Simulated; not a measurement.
# Sr3V2O8, a composed functional: a self-consistent calculation at fixed positions

Program: an electronic-structure code (development build), plane waves with its own PAW datasets. The cell matches entry 9017488 of the Crystallography Open Database, at 1.000 times its volume per atom.

## Input

Lengths are in Å, energies in eV and positions fractional. Keys for the starting density, mixing and convergence are left out.

```yaml
crystal:
  lattice:
    - [2.8107, 1.62276, 6.6999]
    - [-2.8107, 1.62276, 6.6999]
    - [0.0, -3.24552, 6.6999]
  atoms:
    - { symbol: Sr, position: [0.0, 0.0, 0.0] }
    - { symbol: Sr, position: [0.7975, 0.7975, 0.7975] }
    - { symbol: Sr, position: [0.2025, 0.2025, 0.2025] }
    - { symbol: V, position: [0.5945, 0.5945, 0.5945] }
    - { symbol: V, position: [0.4055, 0.4055, 0.4055] }
    - { symbol: O, position: [0.6749, 0.6749, 0.6749] }
    - { symbol: O, position: [0.3251, 0.3251, 0.3251] }
    - { symbol: O, position: [0.7274, 0.2451, 0.7274] }
    - { symbol: O, position: [0.7274, 0.7274, 0.2451] }
    - { symbol: O, position: [0.2451, 0.7274, 0.7274] }
    - { symbol: O, position: [0.2726, 0.7549, 0.2726] }
    - { symbol: O, position: [0.7549, 0.2726, 0.2726] }
    - { symbol: O, position: [0.2726, 0.2726, 0.7549] }
kpoints:
  mp_grid: { grid: [4, 4, 4], shift: [0.5, 0.5, 0.5] }
magnetization:
  spin_polarized: false
scf:
  occupations: { method: fermi_dirac }
  lower_state_search: "off"
hamiltonian:
  pseudopotentials: { kind: paw }
  xc:
    exchange: { pbe: { weight: 1.0, kappa: 0.694, mu: 0.2549 } }
    correlation: lyp
basis:
  ecutwfc: 420
```

## Result

- Free energy: -21108.2700 eV per cell, -1623.7131 eV per atom (its zero depends on the PAW datasets)
- Energy extrapolated to zero smearing: -21108.2700 eV per cell
- Valence electrons: 104
- k-points at the start of the run: 10
- Spin: not polarised

Electrons near each atom are the smooth valence density's integral over a sphere (radii in Å: Sr 1.40, V 1.40, O 0.95). The spheres may overlap, only waves up to 11 Å⁻¹ are summed, and the values aren't ionic charges.

| Atom | Electrons |
|---|---|
| Sr 1 | 8.00 |
| Sr 2 | 8.02 |
| Sr 3 | 8.02 |
| V 4 | 15.83 |
| V 5 | 15.83 |
| O 6 | 5.81 |
| O 7 | 5.81 |
| O 8 | 5.79 |
| O 9 | 5.79 |
| O 10 | 5.79 |
| O 11 | 5.79 |
| O 12 | 5.79 |
| O 13 | 5.79 |

Long-wave Fourier components of the smooth valence density, as its integral over the cell times exp(-iG·r), in electrons:

| h k l | d, Å | Re | Im |
|---|---|---|---|
| 1 1 1 | 6.700 | 0.92 | 0.00 |
| 0 0 1 | 4.731 | -14.0 | 0.00 |
| 0 1 0 | 4.731 | -14.0 | 0.00 |
| 1 0 0 | 4.731 | -14.0 | 0.00 |
| 1 0 1 | 4.381 | 7.84 | 0.00 |
| 1 1 0 | 4.381 | 7.84 | 0.00 |
| 0 1 1 | 4.381 | 7.84 | 0.00 |
| 1 1 2 | 3.497 | -15.0 | 0.00 |
| 1 2 1 | 3.497 | -15.0 | 0.00 |
| 2 1 1 | 3.497 | -15.0 | 0.00 |
| 2 2 2 | 3.350 | -22.9 | 0.00 |
| 1 2 2 | 3.100 | 20.9 | 0.00 |
| 2 1 2 | 3.100 | 20.9 | 0.00 |
| 2 2 1 | 3.100 | 20.9 | 0.00 |

This state isn't known to be the ground state.
